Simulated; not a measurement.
# SbNaF6, PBE: a self-consistent calculation at fixed positions

Program: an electronic-structure code (development build), plane waves with its own PAW datasets. The cell is strained, with displaced atoms. It was generated, and needn't be a real material.

## Input

Lengths are in Å, energies in eV and positions fractional. Keys for the starting density, mixing and convergence are left out.

```yaml
crystal:
  lattice:
    - [0.03575, 4.026419, 3.956609]
    - [3.954175, -0.009714, 4.002072]
    - [4.031026, 4.148734, -0.086565]
  atoms:
    - { symbol: Sb, position: [0.012967, 0.01281, 0.997588] }
    - { symbol: Na, position: [0.479757, 0.495605, 0.537169] }
    - { symbol: F, position: [0.795067, 0.237079, 0.196055] }
    - { symbol: F, position: [0.20739, 0.771987, 0.234908] }
    - { symbol: F, position: [0.240925, 0.743582, 0.753026] }
    - { symbol: F, position: [0.796597, 0.215877, 0.743946] }
    - { symbol: F, position: [0.210816, 0.268859, 0.760217] }
    - { symbol: F, position: [0.762368, 0.797593, 0.228675] }
kpoints:
  mp_grid: { grid: [4, 4, 4], shift: [0.5, 0.0, 0.0] }
magnetization:
  spin_polarized: false
scf:
  occupations: { method: fermi_dirac }
  lower_state_search: "off"
hamiltonian:
  pseudopotentials: { kind: paw }
  xc: pbe
basis:
  ecutwfc: 420
```

## Result

- Free energy: -12822.2282 eV per cell, -1602.7785 eV per atom (its zero depends on the PAW datasets)
- Energy extrapolated to zero smearing: -12822.2282 eV per cell
- Valence electrons: 66
- k-points at the start of the run: 32
- Spin: not polarised

Electrons near each atom are the smooth valence density's integral over a sphere (radii in Å: Sb 1.40, Na 1.40, F 0.96). The spheres may overlap, only waves up to 11 Å⁻¹ are summed, and the values aren't ionic charges.

| Atom | Electrons |
|---|---|
| Sb 1 | 15.14 |
| Na 2 | 8.94 |
| F 3 | 6.92 |
| F 4 | 6.81 |
| F 5 | 6.73 |
| F 6 | 6.74 |
| F 7 | 6.80 |
| F 8 | 6.77 |

Long-wave Fourier components of the smooth valence density, as its integral over the cell times exp(-iG·r), in electrons:

| h k l | d, Å | Re | Im |
|---|---|---|---|
| 0 0 1 | 4.761 | 7.70 | 2.45 |
| 0 1 0 | 4.642 | 7.13 | -1.19 |
| 1 1 1 | 4.629 | 7.42 | -0.84 |
| 1 0 0 | 4.575 | 11.3 | -1.94 |
| 1 0 1 | 4.090 | 30.6 | -0.04 |
| 1 1 0 | 4.021 | 30.1 | 0.65 |
| 0 1 1 | 3.973 | 29.9 | -5.68 |
| 0 1 -1 | 2.915 | 4.50 | 2.73 |
| 1 1 2 | 2.890 | 4.63 | -8.22 |
| 1 0 -1 | 2.840 | 4.73 | 2.91 |
| 2 1 1 | 2.822 | 5.32 | -2.34 |
| 1 2 1 | 2.813 | 4.71 | 0.41 |
| 1 -1 0 | 2.811 | 5.10 | 5.98 |
| 1 0 2 | 2.500 | 0.62 | 1.71 |

This state isn't known to be the ground state.
